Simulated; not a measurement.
# GeCu2Se4Cd, a composed functional: a self-consistent calculation at fixed positions

Program: an electronic-structure code (development build), plane waves with its own PAW datasets. The cell is strained, with displaced atoms. It was generated, and needn't be a real material.

## Input

Lengths are in Å, energies in eV and positions fractional. Keys for the starting density, mixing and convergence are left out.

```yaml
crystal:
  lattice:
    - [0.084868, 5.616396, -0.108257]
    - [5.788788, 0.084868, -0.006511]
    - [2.943088, 2.954717, -5.75114]
  atoms:
    - { symbol: Ge, position: [0.510929, 0.475833, 0.010147] }
    - { symbol: Cu, position: [0.236393, 0.758858, 0.494347] }
    - { symbol: Cu, position: [0.771009, 0.263645, 0.499124] }
    - { symbol: Se, position: [0.391751, 0.399968, 0.714852] }
    - { symbol: Se, position: [0.573571, 0.14701, 0.255403] }
    - { symbol: Se, position: [0.847732, 0.845904, 0.756869] }
    - { symbol: Se, position: [0.138549, 0.616604, 0.25822] }
    - { symbol: Cd, position: [0.028879, 0.001316, 0.982365] }
kpoints:
  mp_grid: { grid: [3, 2, 2], shift: [0, 0, 0] }
magnetization:
  spin_polarized: false
scf:
  occupations: { method: fermi_dirac, width: 0.0541 }
hamiltonian:
  pseudopotentials: { kind: paw }
  xc:
    exchange: pbe
    correlation: pbe
    exx: [{ coeff: 0.173, omega: 0.565 }, { coeff: 0.089 }]
basis:
  ecutwfc: 420
```

## Result

The hybrid ran on the mesh above. Its free energy and density were then corrected to a 4×4×3 mesh, by adding the change that a PBE run showed between the two meshes.

- Free energy: -47683.5820 eV per cell, -5960.4478 eV per atom (its zero depends on the PAW datasets)
- Valence electrons: 136
- k-points at the start of the run: 8
- Spin: not polarised

Electrons near each atom are the smooth valence density's integral over a sphere (radii in Å: Ge 1.40, Cu 1.40, Se 1.40, Cd 1.40). The spheres may overlap, only waves up to 11 Å⁻¹ are summed, and the values aren't ionic charges.

| Atom | Electrons |
|---|---|
| Ge 1 | 13.21 |
| Cu 2 | 18.65 |
| Cu 3 | 18.53 |
| Se 4 | 15.12 |
| Se 5 | 15.30 |
| Se 6 | 15.17 |
| Se 7 | 15.17 |
| Cd 8 | 18.77 |

Long-wave Fourier components of the smooth valence density, as its integral over the cell times exp(-iG·r), in electrons:

| h k l | d, Å | Re | Im |
|---|---|---|---|
| 0 0 1 | 5.691 | -8.96 | 0.13 |
| 0 1 1 | 5.161 | 4.00 | 1.68 |
| 0 1 0 | 5.155 | -0.52 | -0.43 |
| 1 0 1 | 5.110 | -3.53 | 4.03 |
| 1 0 0 | 4.960 | 2.40 | -4.13 |
| 1 1 1 | 4.090 | -5.09 | -1.20 |
| 1 -1 0 | 3.970 | -4.80 | -10.0 |
| 1 1 2 | 3.366 | 59.8 | -47.5 |
| 1 -1 1 | 3.296 | 48.9 | 42.8 |
| 1 1 0 | 3.277 | 51.1 | 40.0 |
| 1 -1 -1 | 3.218 | 56.2 | -48.5 |
| 1 0 2 | 3.199 | 9.58 | 7.79 |
| 0 1 2 | 3.175 | 2.10 | 5.01 |
| 0 1 -1 | 3.171 | 11.1 | -1.08 |

This state isn't known to be the ground state.
